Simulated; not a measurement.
# Cr2Sb2, r2SCAN: a self-consistent calculation at fixed positions

Program: an electronic-structure code (development build), plane waves with its own PAW datasets. The cell is strained, with displaced atoms. It was generated, and needn't be a real material.

## Input

Lengths are in Å, energies in eV and positions fractional. Keys for the starting density, mixing and convergence are left out.

```yaml
crystal:
  lattice:
    - [2.08922, 3.627579, 0.004884]
    - [-2.098304, 3.632824, -0.001566]
    - [0.008542, 0.002537, 5.543965]
  atoms:
    - { symbol: Cr, position: [0.049063, 0.943387, 0.996559] }
    - { symbol: Cr, position: [0.974656, 0.039148, 0.481445] }
    - { symbol: Sb, position: [0.362672, 0.321245, 0.256778] }
    - { symbol: Sb, position: [0.642274, 0.68416, 0.730898] }
kpoints:
  mp_grid: { grid: [5, 5, 3], shift: [0.5, 0.5, 0.0] }
magnetization:
  spin_polarized: false
scf:
  occupations: { method: fermi_dirac }
  lower_state_search: "off"
hamiltonian:
  pseudopotentials: { kind: paw }
  xc: r2scan
basis:
  ecutwfc: 500
```

## Result

- Free energy: -19760.8596 eV per cell, -4940.2149 eV per atom (its zero depends on the PAW datasets)
- Energy extrapolated to zero smearing: -19760.7128 eV per cell
- Valence electrons: 58
- k-points at the start of the run: 38
- Spin: not polarised

Electrons near each atom are the smooth valence density's integral over a sphere (radii in Å: Cr 1.40, Sb 1.40). The spheres may overlap, only waves up to 11 Å⁻¹ are summed, and the values aren't ionic charges.

| Atom | Electrons |
|---|---|
| Cr 1 | 13.20 |
| Cr 2 | 13.34 |
| Sb 3 | 13.22 |
| Sb 4 | 13.19 |

Long-wave Fourier components of the smooth valence density, as the integral over the cell of the density times exp(-iG·r), in electrons:

| h k l | d, Å | Re | Im |
|---|---|---|---|
| 0 0 1 | 5.544 | -1.96 | -1.25 |
| 0 1 0 | 3.631 | 11.4 | 1.24 |
| 1 1 0 | 3.630 | 12.1 | -0.13 |
| 1 0 0 | 3.623 | 7.28 | -1.32 |
| 0 1 -1 | 3.041 | 16.9 | 5.62 |
| 1 1 1 | 3.038 | 16.7 | 0.46 |
| 1 0 1 | 3.037 | -12.8 | -5.64 |
| 1 1 -1 | 3.036 | -15.2 | 3.28 |
| 0 1 1 | 3.035 | -16.2 | 4.43 |
| 1 0 -1 | 3.029 | 14.0 | -4.29 |
| 0 0 2 | 2.772 | 0.99 | 1.16 |
| 0 1 -2 | 2.206 | 16.7 | -1.53 |
| 1 0 2 | 2.205 | 23.5 | 1.41 |
| 1 1 2 | 2.204 | 18.1 | 1.87 |

This state isn't known to be the ground state. Spin polarisation was switched off, and a magnetic state may lie much lower.
